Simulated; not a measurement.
# Cl2O2Am2, a composed functional: a self-consistent calculation at fixed positions

Program: an electronic-structure code (development build), plane waves with its own PAW datasets. The cell matches entry 4124687 of the Crystallography Open Database, at 1.042 times its volume per atom.

## Input

Lengths are in Å, energies in eV and positions fractional. Keys for the starting density, mixing and convergence are left out.

```yaml
crystal:
  lattice:
    - [4.055619, 0.0, 0.0]
    - [0.0, 4.055619, 0.0]
    - [0.0, 0.0, 6.874275]
  atoms:
    - { symbol: Cl, position: [0.0, 0.5, 0.635] }
    - { symbol: Cl, position: [0.5, 0.0, 0.365] }
    - { symbol: O, position: [0.0, 0.0, 0.0] }
    - { symbol: O, position: [0.5, 0.5, 0.0] }
    - { symbol: Am, position: [0.0, 0.5, 0.18], spin: 6.0 }
    - { symbol: Am, position: [0.5, 0.0, 0.82], spin: -6.0 }
kpoints:
  mp_grid: { grid: [5, 5, 3], shift: [0, 0, 0] }
magnetization:
  spin_polarized: true
scf:
  occupations: { method: fermi_dirac }
hamiltonian:
  pseudopotentials: { kind: paw }
  xc: { exchange: pbe, correlation: pbe, exx: { coeff: 0.136 } }
basis:
  ecutwfc: 420
```

## Result

- Free energy: -34529.5949 eV per cell, -5754.9325 eV per atom (its zero depends on the PAW datasets)
- Energy extrapolated to zero smearing: -34529.5949 eV per cell
- Valence electrons: 60
- k-points at the start of the run: 12
- Spin: collinear
- Total spin moment of the cell: about 0.0 μB

Electrons near each atom are the smooth valence density's integral over a sphere (radii in Å: Cl 1.28, O 0.95, Am 1.40). The spheres may overlap, only waves up to 11 Å⁻¹ are summed, and the values aren't ionic charges. The spin moments are the program's own, from other spheres that don't overlap.

| Atom | Electrons | Spin moment, μB |
|---|---|---|
| Cl 1 | 6.26 | 0.00 |
| Cl 2 | 6.26 | 0.00 |
| O 3 | 5.72 | 0.00 |
| O 4 | 5.72 | 0.00 |
| Am 5 | 14.25 | 5.45 |
| Am 6 | 14.25 | -5.45 |

Long-wave Fourier components of the smooth valence density, as the integral over the cell of the density times exp(-iG·r), in electrons:

| h k l | d, Å | Re | Im |
|---|---|---|---|
| 0 0 1 | 6.874 | 15.7 | 0.00 |
| 0 1 1 | 3.493 | 0.00 | 11.7 |
| 0 1 -1 | 3.493 | 0.00 | -11.7 |
| 1 0 1 | 3.493 | 0.00 | -11.7 |
| 1 0 -1 | 3.493 | 0.00 | 11.7 |
| 0 0 2 | 3.437 | -3.68 | 0.00 |
| 1 1 0 | 2.868 | -14.2 | 0.00 |
| 1 -1 0 | 2.868 | -14.2 | 0.00 |
| 1 1 1 | 2.647 | 5.87 | 0.00 |
| 1 1 -1 | 2.647 | 5.87 | 0.00 |
| 1 -1 1 | 2.647 | 5.87 | 0.00 |
| 1 -1 -1 | 2.647 | 5.87 | 0.00 |
| 0 1 2 | 2.622 | 0.00 | 16.9 |
| 0 1 -2 | 2.622 | 0.00 | -16.9 |

This state isn't known to be the ground state. An open f shell has many self-consistent states, and a run often ends in a higher one.
